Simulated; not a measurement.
# Ni9La3, r2SCAN: a self-consistent calculation at fixed positions

Program: an electronic-structure code (development build), plane waves with its own PAW datasets. The cell is a known structure type with other elements put in, at an estimated volume. It was generated, and needn't be a real material.

## Input

Lengths are in Å, energies in eV and positions fractional. Keys for the starting density, mixing and convergence are left out.

```yaml
crystal:
  lattice:
    - [2.540323, 4.399968, 0.0]
    - [-2.540323, 4.399968, 0.0]
    - [-2.540323, 1.466653, 8.413688]
  atoms:
    - { symbol: Ni, position: [0.5831, 0.8338, 0.2487] }
    - { symbol: Ni, position: [0.5831, 0.3344, 0.2487] }
    - { symbol: Ni, position: [0.0825, 0.3344, 0.2487] }
    - { symbol: Ni, position: [0.4169, 0.1662, 0.7513] }
    - { symbol: Ni, position: [0.9175, 0.6656, 0.7513] }
    - { symbol: Ni, position: [0.4169, 0.6656, 0.7513] }
    - { symbol: La, position: [0.1414, 0.7172, 0.4242] }
    - { symbol: La, position: [0.8586, 0.2828, 0.5758] }
    - { symbol: Ni, position: [0.5, 0.0, 0.5] }
    - { symbol: Ni, position: [0.3336, 0.3328, 0.0008] }
    - { symbol: Ni, position: [0.6664, 0.6672, 0.9992] }
    - { symbol: La, position: [0.0, 0.0, 0.0] }
kpoints:
  mp_grid: { grid: [4, 4, 2], shift: [0.0, 0.5, 0.5] }
magnetization:
  spin_polarized: false
scf:
  occupations: { method: fermi_dirac }
  lower_state_search: "off"
hamiltonian:
  pseudopotentials: { kind: paw }
  xc: r2scan
basis:
  ecutwfc: 500
```

## Result

- Free energy: -71404.5936 eV per cell, -5950.3828 eV per atom (its zero depends on the PAW datasets)
- Energy extrapolated to zero smearing: -71404.4281 eV per cell
- Valence electrons: 195
- k-points at the start of the run: 10
- Spin: not polarised

Electrons near each atom are the smooth valence density's integral over a sphere (radii in Å: Ni 1.38, La 1.40). The spheres may overlap, only waves up to 11 Å⁻¹ are summed, and the values aren't ionic charges.

| Atom | Electrons |
|---|---|
| Ni 1 | 17.77 |
| Ni 2 | 17.77 |
| Ni 3 | 17.77 |
| Ni 4 | 17.77 |
| Ni 5 | 17.77 |
| Ni 6 | 17.77 |
| La 7 | 8.44 |
| La 8 | 8.44 |
| Ni 9 | 17.78 |
| Ni 10 | 17.67 |
| Ni 11 | 17.67 |
| La 12 | 8.28 |

Long-wave Fourier components of the smooth valence density, as its integral over the cell times exp(-iG·r), in electrons:

| h k l | d, Å | Re | Im |
|---|---|---|---|
| 0 0 1 | 8.414 | 10.8 | 0.00 |
| 0 1 1 | 4.335 | -43.7 | 0.00 |
| 1 0 0 | 4.335 | -43.7 | 0.00 |
| 1 1 0 | 4.335 | -43.7 | 0.00 |
| 0 0 2 | 4.207 | -32.8 | 0.00 |
| 0 1 0 | 4.155 | -12.0 | 0.00 |
| 1 0 -1 | 4.155 | -12.0 | 0.00 |
| 1 1 1 | 4.155 | -12.0 | 0.00 |
| 0 1 2 | 3.609 | 10.1 | 0.00 |
| 1 0 1 | 3.609 | 10.1 | 0.00 |
| 1 1 -1 | 3.609 | 10.1 | 0.00 |
| 0 1 -1 | 3.317 | -1.69 | 0.00 |
| 1 0 -2 | 3.317 | -1.69 | 0.00 |
| 1 1 2 | 3.317 | -1.69 | 0.00 |

This state isn't known to be the ground state.
